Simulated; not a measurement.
# Tl4Ni2Sr2, r2SCAN: a self-consistent calculation at fixed positions

Program: an electronic-structure code (development build), plane waves with its own PAW datasets. The cell is a known structure type with other elements put in, then strained and with its atoms displaced. It was generated, and needn't be a real material.

## Input

Lengths are in Å, energies in eV and positions fractional. Keys for the starting density, mixing and convergence are left out.

```yaml
crystal:
  lattice:
    - [4.449205, -0.110979, -0.03174]
    - [2.360463, -5.462032, 0.005472]
    - [0.057522, 0.031595, -7.742227]
  atoms:
    - { symbol: Tl, position: [0.135595, 0.722196, 0.430709] }
    - { symbol: Tl, position: [0.854744, 0.308158, 0.939385] }
    - { symbol: Tl, position: [0.848258, 0.315182, 0.564442] }
    - { symbol: Tl, position: [0.174294, 0.687716, 0.06093] }
    - { symbol: Ni, position: [0.258948, 0.43917, 0.7566] }
    - { symbol: Ni, position: [0.714675, 0.54816, 0.240758] }
    - { symbol: Sr, position: [0.414267, 0.155217, 0.258774] }
    - { symbol: Sr, position: [0.592318, 0.863955, 0.745373] }
kpoints:
  mp_grid: { grid: [5, 4, 3], shift: [0.0, 0.0, 0.0] }
magnetization:
  spin_polarized: false
scf:
  occupations: { method: tetrahedron }
  lower_state_search: "off"
hamiltonian:
  pseudopotentials: { kind: paw }
  xc: r2scan
basis:
  ecutwfc: 500
```

## Result

- Free energy: -64636.1873 eV per cell, -8079.5234 eV per atom (its zero depends on the PAW datasets)
- Valence electrons: 108
- k-points at the start of the run: 31
- Spin: not polarised

Electrons near each atom are the smooth valence density's integral over a sphere (radii in Å: Tl 1.40, Ni 1.38, Sr 1.40). The spheres may overlap, only waves up to 11 Å⁻¹ are summed, and the values aren't ionic charges.

| Atom | Electrons |
|---|---|
| Tl 1 | 11.42 |
| Tl 2 | 11.48 |
| Tl 3 | 11.43 |
| Tl 4 | 11.47 |
| Ni 5 | 17.56 |
| Ni 6 | 17.58 |
| Sr 7 | 8.08 |
| Sr 8 | 8.07 |

Long-wave Fourier components of the smooth valence density, as its integral over the cell times exp(-iG·r), in electrons:

| h k l | d, Å | Re | Im |
|---|---|---|---|
| 0 0 1 | 7.741 | 1.33 | -0.33 |
| 0 1 0 | 5.401 | -35.7 | -1.18 |
| 0 1 -1 | 4.448 | -17.4 | -0.72 |
| 0 1 1 | 4.412 | 10.7 | -0.03 |
| 1 1 0 | 4.185 | 3.27 | -1.34 |
| 1 0 0 | 4.040 | 6.16 | -0.44 |
| 0 0 2 | 3.871 | -17.8 | 0.15 |
| 1 1 1 | 3.698 | -13.9 | -5.26 |
| 1 1 -1 | 3.665 | 14.9 | 4.41 |
| 1 0 1 | 3.606 | 11.9 | 1.60 |
| 1 0 -1 | 3.557 | -13.8 | -3.60 |
| 0 1 -2 | 3.159 | 13.0 | -0.50 |
| 0 1 2 | 3.134 | 14.3 | 3.21 |
| 1 2 0 | 2.869 | -13.8 | 5.73 |

This state isn't known to be the ground state.
